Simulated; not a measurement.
# Pr3Tl, PBE: a self-consistent calculation at fixed positions

Program: an electronic-structure code (development build), plane waves with its own PAW datasets. The cell is strained, with displaced atoms. It was generated, and needn't be a real material.

## Input

Lengths are in Å, energies in eV and positions fractional. Keys for the starting density, mixing and convergence are left out.

```yaml
crystal:
  lattice:
    - [5.025475, 0.016678, 0.066452]
    - [0.016678, 5.055852, 0.082747]
    - [0.066452, 0.082747, 4.811124]
  atoms:
    - { symbol: Pr, position: [0.984575, 0.415917, 0.524141] }
    - { symbol: Pr, position: [0.50258, 0.0177, 0.440658] }
    - { symbol: Pr, position: [0.604005, 0.510609, 0.044534] }
    - { symbol: Tl, position: [0.986542, 0.978925, 0.998143] }
kpoints:
  mp_grid: { grid: [4, 4, 4], shift: [0.0, 0.0, 0.0] }
magnetization:
  spin_polarized: false
scf:
  occupations: { method: fermi_dirac }
  lower_state_search: "off"
hamiltonian:
  pseudopotentials: { kind: paw }
  xc: pbe
basis:
  ecutwfc: 420
```

## Result

- Free energy: -32246.5831 eV per cell, -8061.6458 eV per atom (its zero depends on the PAW datasets)
- Energy extrapolated to zero smearing: -32246.0308 eV per cell
- Valence electrons: 52
- k-points at the start of the run: 36
- Spin: not polarised

Electrons near each atom are the smooth valence density's integral over a sphere (radii in Å: Pr 1.40, Tl 1.40). The spheres may overlap, only waves up to 11 Å⁻¹ are summed, and the values aren't ionic charges.

| Atom | Electrons |
|---|---|
| Pr 1 | 10.57 |
| Pr 2 | 10.54 |
| Pr 3 | 10.60 |
| Tl 4 | 11.44 |

Long-wave Fourier components of the smooth valence density, as its integral over the cell times exp(-iG·r), in electrons:

| h k l | d, Å | Re | Im |
|---|---|---|---|
| 0 1 0 | 5.054 | 2.00 | -3.83 |
| 1 0 0 | 5.024 | 2.74 | 7.67 |
| 0 0 1 | 4.808 | 1.30 | -4.37 |
| 1 1 0 | 3.574 | 0.77 | -6.02 |
| 1 -1 0 | 3.552 | 0.79 | -2.10 |
| 0 1 1 | 3.543 | 1.38 | 4.31 |
| 1 0 1 | 3.521 | 3.68 | 9.02 |
| 1 0 -1 | 3.428 | 1.46 | -1.24 |
| 0 1 -1 | 3.427 | 0.74 | 6.79 |
| 1 1 1 | 2.929 | 19.4 | 0.74 |
| 1 -1 -1 | 2.863 | 21.4 | -4.81 |
| 1 -1 1 | 2.851 | 18.7 | -4.65 |
| 1 1 -1 | 2.811 | 18.7 | 0.28 |
| 0 2 0 | 2.527 | 15.6 | 3.70 |

This state isn't known to be the ground state.
